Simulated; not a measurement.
# FeMoF3, PBE: a self-consistent calculation at fixed positions

Program: an electronic-structure code (development build), plane waves with its own PAW datasets. The cell is a known structure type with other elements put in, at an estimated volume. It was generated, and needn't be a real material.

## Input

Lengths are in Å, energies in eV and positions fractional. Keys for the starting density, mixing and convergence are left out.

```yaml
crystal:
  lattice:
    - [3.735344, 0.0, 0.0]
    - [0.0, 3.735344, 0.0]
    - [0.0, 0.0, 3.735344]
  atoms:
    - { symbol: Fe, position: [0.0, 0.0, 0.0] }
    - { symbol: Mo, position: [0.5, 0.5, 0.5] }
    - { symbol: F, position: [0.5, 0.0, 0.0] }
    - { symbol: F, position: [0.0, 0.5, 0.0] }
    - { symbol: F, position: [0.0, 0.0, 0.5] }
kpoints:
  mp_grid: { grid: [5, 5, 5], shift: [0.5, 0.5, 0.5] }
magnetization:
  spin_polarized: false
scf:
  occupations: { method: fermi_dirac }
  lower_state_search: "off"
hamiltonian:
  pseudopotentials: { kind: paw }
  xc: pbe
basis:
  ecutwfc: 420
```

## Result

- Free energy: -11853.0883 eV per cell, -2370.6177 eV per atom (its zero depends on the PAW datasets)
- Energy extrapolated to zero smearing: -11852.9172 eV per cell
- Valence electrons: 51
- k-points at the start of the run: 10
- Spin: not polarised

Electrons near each atom are the smooth valence density's integral over a sphere (radii in Å: Fe 1.40, Mo 1.40, F 0.96). The spheres may overlap, only waves up to 11 Å⁻¹ are summed, and the values aren't ionic charges.

| Atom | Electrons |
|---|---|
| Fe 1 | 17.30 |
| Mo 2 | 12.24 |
| F 3 | 6.79 |
| F 4 | 6.79 |
| F 5 | 6.79 |

Long-wave Fourier components of the smooth valence density, as its integral over the cell times exp(-iG·r), in electrons:

| h k l | d, Å | Re | Im |
|---|---|---|---|
| 0 0 1 | 3.735 | 9.25 | 0.00 |
| 0 1 0 | 3.735 | 9.25 | 0.00 |
| 1 0 0 | 3.735 | 9.25 | 0.00 |
| 0 1 1 | 2.641 | 12.3 | 0.00 |
| 0 1 -1 | 2.641 | 12.3 | 0.00 |
| 1 0 1 | 2.641 | 12.3 | 0.00 |
| 1 0 -1 | 2.641 | 12.3 | 0.00 |
| 1 1 0 | 2.641 | 12.3 | 0.00 |
| 1 -1 0 | 2.641 | 12.3 | 0.00 |
| 1 1 1 | 2.157 | -8.79 | 0.00 |
| 1 1 -1 | 2.157 | -8.79 | 0.00 |
| 1 -1 1 | 2.157 | -8.79 | 0.00 |
| 1 -1 -1 | 2.157 | -8.79 | 0.00 |
| 0 0 2 | 1.868 | 22.9 | 0.00 |

This state isn't known to be the ground state.
